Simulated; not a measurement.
# Ag2S6K2, BLYP: a self-consistent calculation at fixed positions

Program: an electronic-structure code (development build), plane waves with its own PAW datasets. The cell is a known structure type with other elements put in, at an estimated volume. It was generated, and needn't be a real material.

## Input

Lengths are in Å, energies in eV and positions fractional. Keys for the starting density, mixing and convergence are left out.

```yaml
crystal:
  lattice:
    - [3.649969, 0.0, 0.0]
    - [1.824984, -7.602056, 0.0]
    - [0.0, 0.0, -8.378654]
  atoms:
    - { symbol: Ag, position: [0.998, 0.004, 0.75] }
    - { symbol: Ag, position: [0.002, 0.996, 0.25] }
    - { symbol: S, position: [0.893, 0.214, 0.015] }
    - { symbol: S, position: [0.107, 0.786, 0.515] }
    - { symbol: S, position: [0.675, 0.65, 0.836] }
    - { symbol: S, position: [0.325, 0.35, 0.336] }
    - { symbol: K, position: [0.2621, 0.4758, 0.012] }
    - { symbol: K, position: [0.7379, 0.5242, 0.512] }
    - { symbol: S, position: [0.668, 0.664, 0.186] }
    - { symbol: S, position: [0.332, 0.336, 0.686] }
kpoints:
  mp_grid: { grid: [5, 3, 2], shift: [0.0, 0.0, 0.5] }
magnetization:
  spin_polarized: false
scf:
  occupations: { method: methfessel_paxton, width: 0.0109 }
  lower_state_search: "off"
hamiltonian:
  pseudopotentials: { kind: paw }
  xc: blyp
basis:
  ecutwfc: 420
```

## Result

- Free energy: -23731.9571 eV per cell, -2373.1957 eV per atom (its zero depends on the PAW datasets)
- Energy extrapolated to zero smearing: -23731.9571 eV per cell
- Valence electrons: 92
- k-points at the start of the run: 8
- Spin: not polarised

Electrons near each atom are the smooth valence density's integral over a sphere (radii in Å: Ag 1.40, S 1.32, K 1.40). The spheres may overlap, only waves up to 11 Å⁻¹ are summed, and the values aren't ionic charges.

| Atom | Electrons |
|---|---|
| Ag 1 | 17.78 |
| Ag 2 | 17.78 |
| S 3 | 5.10 |
| S 4 | 5.10 |
| S 5 | 4.99 |
| S 6 | 4.99 |
| K 7 | 8.18 |
| K 8 | 8.18 |
| S 9 | 4.98 |
| S 10 | 4.98 |

Long-wave Fourier components of the smooth valence density, as its integral over the cell times exp(-iG·r), in electrons:

| h k l | d, Å | Re | Im |
|---|---|---|---|
| 0 1 0 | 7.602 | 10.2 | 0.00 |
| 0 1 1 | 5.630 | 0.69 | -4.35 |
| 0 1 -1 | 5.630 | -0.69 | -4.35 |
| 0 0 2 | 4.189 | -18.9 | -2.16 |
| 0 2 0 | 3.801 | 28.6 | 0.00 |
| 0 1 2 | 3.669 | -34.2 | 0.42 |
| 0 1 -2 | 3.669 | -34.2 | -0.42 |
| 1 0 0 | 3.549 | 26.1 | 0.00 |
| 1 1 0 | 3.549 | 26.1 | 0.00 |
| 0 2 1 | 3.462 | 1.41 | -4.71 |
| 0 2 -1 | 3.462 | -1.41 | -4.71 |
| 1 0 1 | 3.268 | -0.59 | -2.45 |
| 1 0 -1 | 3.268 | 0.59 | -2.45 |
| 1 1 1 | 3.268 | 0.59 | 2.46 |

This state isn't known to be the ground state.
